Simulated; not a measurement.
# Be2Yb2Sn2, r2SCAN: a self-consistent calculation at fixed positions

Program: an electronic-structure code (development build), plane waves with its own PAW datasets. The cell is a known structure type with other elements put in, at an estimated volume. It was generated, and needn't be a real material.

## Input

Lengths are in Å, energies in eV and positions fractional. Keys for the starting density, mixing and convergence are left out.

```yaml
crystal:
  lattice:
    - [4.481865, 0.0, 0.0]
    - [-2.240933, 3.88141, 0.0]
    - [0.0, 0.0, 7.270893]
  atoms:
    - { symbol: Be, position: [0.3333, 0.6667, 0.0] }
    - { symbol: Be, position: [0.6666, 0.3333, 0.5] }
    - { symbol: Yb, position: [0.0, 0.0, 0.159] }
    - { symbol: Yb, position: [0.0, 0.0, 0.659] }
    - { symbol: Sn, position: [0.3333, 0.6667, 0.391] }
    - { symbol: Sn, position: [0.6666, 0.3333, 0.891] }
kpoints:
  mp_grid: { grid: [5, 5, 3], shift: [0.0, 0.0, 0.0] }
magnetization:
  spin_polarized: false
scf:
  occupations: { method: fermi_dirac }
  lower_state_search: standard
hamiltonian:
  pseudopotentials: { kind: paw }
  xc: r2scan
basis:
  ecutwfc: 500
```

## Result

- Free energy: -39877.9791 eV per cell, -6646.3298 eV per atom (its zero depends on the PAW datasets)
- Energy extrapolated to zero smearing: -39877.9011 eV per cell
- Valence electrons: 80
- k-points at the start of the run: 24
- Spin: not polarised

Electrons near each atom are the smooth valence density's integral over a sphere (radii in Å: Be 1.31, Yb 1.40, Sn 1.40). The spheres may overlap, only waves up to 11 Å⁻¹ are summed, and the values aren't ionic charges.

| Atom | Electrons |
|---|---|
| Be 1 | 1.65 |
| Be 2 | 1.65 |
| Yb 3 | 22.10 |
| Yb 4 | 22.10 |
| Sn 5 | 12.42 |
| Sn 6 | 12.42 |

Long-wave Fourier components of the smooth valence density, as its integral over the cell times exp(-iG·r), in electrons:

| h k l | d, Å | Re | Im |
|---|---|---|---|
| 0 1 0 | 3.881 | 26.5 | 0.00 |
| 1 0 0 | 3.881 | 26.5 | 0.00 |
| 1 -1 0 | 3.881 | 26.5 | 0.00 |
| 0 0 2 | 3.635 | -9.48 | -14.5 |
| 0 1 1 | 3.424 | 10.0 | -10.9 |
| 0 1 -1 | 3.424 | -10.0 | -10.9 |
| 1 0 1 | 3.424 | -10.0 | 10.9 |
| 1 0 -1 | 3.424 | 10.0 | 10.9 |
| 1 -1 1 | 3.424 | 10.0 | -10.9 |
| 1 -1 -1 | 3.424 | -10.0 | -10.9 |
| 0 1 2 | 2.653 | -14.4 | -34.8 |
| 0 1 -2 | 2.653 | -14.4 | 34.8 |
| 1 0 2 | 2.653 | -14.4 | -34.8 |
| 1 0 -2 | 2.653 | -14.4 | 34.8 |

This state isn't known to be the ground state.
